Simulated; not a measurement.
# Ti2Cd2O8, a composed functional: a self-consistent calculation at fixed positions

Program: an electronic-structure code (development build), plane waves with its own PAW datasets. The cell is a known structure type with other elements put in, at an estimated volume. It was generated, and needn't be a real material.

## Input

Lengths are in Å, energies in eV and positions fractional. Keys for the starting density, mixing and convergence are left out.

```yaml
crystal:
  lattice:
    - [4.99645766, 0.0, 0.0]
    - [-0.12950399, 5.04649254, 0.0]
    - [0.0, 0.0, 5.83251523]
  atoms:
    - { symbol: Ti, position: [0.0, 0.25, 0.1784] }
    - { symbol: Ti, position: [0.0, 0.75, 0.8216] }
    - { symbol: Cd, position: [0.5, 0.75, 0.302] }
    - { symbol: Cd, position: [0.5, 0.25, 0.698] }
    - { symbol: O, position: [0.189, 0.454, 0.901] }
    - { symbol: O, position: [0.811, 0.046, 0.901] }
    - { symbol: O, position: [0.811, 0.546, 0.099] }
    - { symbol: O, position: [0.189, 0.954, 0.099] }
    - { symbol: O, position: [0.25, 0.393, 0.36] }
    - { symbol: O, position: [0.75, 0.107, 0.36] }
    - { symbol: O, position: [0.75, 0.607, 0.64] }
    - { symbol: O, position: [0.25, 0.893, 0.64] }
kpoints:
  mp_grid: { grid: [4, 4, 3], shift: [0.5, 0.5, 0.5] }
magnetization:
  spin_polarized: false
scf:
  occupations: { method: fermi_dirac }
  lower_state_search: "off"
hamiltonian:
  pseudopotentials: { kind: paw }
  xc: { exchange: { b88: 0.33, pbe: 0.67 }, correlation: lda }
basis:
  ecutwfc: 420
```

## Result

- Free energy: -26283.4787 eV per cell, -2190.2899 eV per atom (its zero depends on the PAW datasets)
- Energy extrapolated to zero smearing: -26283.2795 eV per cell
- Valence electrons: 112
- k-points at the start of the run: 16
- Spin: not polarised

Electrons near each atom are the smooth valence density's integral over a sphere (radii in Å: Ti 1.40, Cd 1.40, O 0.95). The spheres may overlap, only waves up to 11 Å⁻¹ are summed, and the values aren't ionic charges.

| Atom | Electrons |
|---|---|
| Ti 1 | 12.78 |
| Ti 2 | 12.78 |
| Cd 3 | 18.68 |
| Cd 4 | 18.68 |
| O 5 | 5.65 |
| O 6 | 5.65 |
| O 7 | 5.65 |
| O 8 | 5.65 |
| O 9 | 5.65 |
| O 10 | 5.65 |
| O 11 | 5.65 |
| O 12 | 5.65 |

Long-wave Fourier components of the smooth valence density, as its integral over the cell times exp(-iG·r), in electrons:

| h k l | d, Å | Re | Im |
|---|---|---|---|
| 0 0 1 | 5.832 | 1.37 | 0.00 |
| 1 0 0 | 4.995 | -6.45 | 0.00 |
| 0 1 1 | 3.816 | 7.39 | 0.00 |
| 0 1 -1 | 3.816 | -7.39 | 0.00 |
| 1 0 1 | 3.794 | 23.2 | 0.00 |
| 1 0 -1 | 3.794 | 23.2 | 0.00 |
| 1 -1 1 | 3.061 | 39.3 | 0.00 |
| 1 -1 -1 | 3.061 | -39.3 | 0.00 |
| 1 1 1 | 3.005 | -35.7 | 0.00 |
| 1 1 -1 | 3.005 | 35.7 | 0.00 |
| 0 0 2 | 2.916 | -27.4 | 0.00 |
| 0 1 2 | 2.525 | -10.4 | 0.00 |
| 0 1 -2 | 2.525 | 10.4 | 0.00 |
| 0 2 0 | 2.523 | -19.6 | 0.00 |

This state isn't known to be the ground state.
